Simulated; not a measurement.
# BaAs2Zn2, PBE: a self-consistent calculation at fixed positions

Program: an electronic-structure code (development build), plane waves with its own PAW datasets. The cell is a known structure type with other elements put in, then strained and with its atoms displaced. It was generated, and needn't be a real material.

## Input

Lengths are in Å, energies in eV and positions fractional. Keys for the starting density, mixing and convergence are left out.

```yaml
crystal:
  lattice:
    - [-0.004764, 4.176182, -0.010681]
    - [4.198936, -0.004764, 0.009742]
    - [2.081054, 2.103287, -6.705999]
  atoms:
    - { symbol: Ba, position: [0.012148, 0.976976, 0.998482] }
    - { symbol: As, position: [0.315676, 0.371488, 0.278073] }
    - { symbol: As, position: [0.642645, 0.625044, 0.718434] }
    - { symbol: Zn, position: [0.756542, 0.225353, 0.489287] }
    - { symbol: Zn, position: [0.209631, 0.777862, 0.511174] }
kpoints:
  mp_grid: { grid: [5, 5, 3], shift: [0.5, 0.0, 0.5] }
magnetization:
  spin_polarized: false
scf:
  occupations: { method: fermi_dirac }
  lower_state_search: "off"
hamiltonian:
  pseudopotentials: { kind: paw }
  xc: pbe
basis:
  ecutwfc: 420
```

## Result

- Free energy: -22302.9074 eV per cell, -4460.5815 eV per atom (its zero depends on the PAW datasets)
- Energy extrapolated to zero smearing: -22302.9020 eV per cell
- Valence electrons: 64
- k-points at the start of the run: 38
- Spin: not polarised

Electrons near each atom are the smooth valence density's integral over a sphere (radii in Å: Ba 1.40, As 1.40, Zn 1.40). The spheres may overlap, only waves up to 11 Å⁻¹ are summed, and the values aren't ionic charges.

| Atom | Electrons |
|---|---|
| Ba 1 | 7.34 |
| As 2 | 14.21 |
| As 3 | 14.21 |
| Zn 4 | 11.38 |
| Zn 5 | 11.37 |

Long-wave Fourier components of the smooth valence density, as its integral over the cell times exp(-iG·r), in electrons:

| h k l | d, Å | Re | Im |
|---|---|---|---|
| 0 0 1 | 6.705 | -19.3 | 0.04 |
| 0 1 0 | 4.013 | -8.36 | 0.54 |
| 0 1 1 | 4.002 | -13.0 | 0.56 |
| 1 0 1 | 3.993 | -13.9 | -3.02 |
| 1 0 0 | 3.981 | -4.26 | -1.72 |
| 0 0 2 | 3.353 | 1.55 | -0.41 |
| 0 1 -1 | 3.068 | 18.9 | 0.49 |
| 1 0 2 | 3.060 | 19.7 | 2.29 |
| 0 1 2 | 3.053 | 27.1 | 1.12 |
| 1 0 -1 | 3.044 | 18.8 | 1.59 |
| 1 -1 0 | 2.964 | 6.82 | -0.23 |
| 1 1 1 | 2.958 | 6.47 | 1.73 |
| 1 -1 1 | 2.718 | 18.9 | 1.31 |
| 1 1 2 | 2.706 | 16.2 | 1.34 |

This state isn't known to be the ground state.
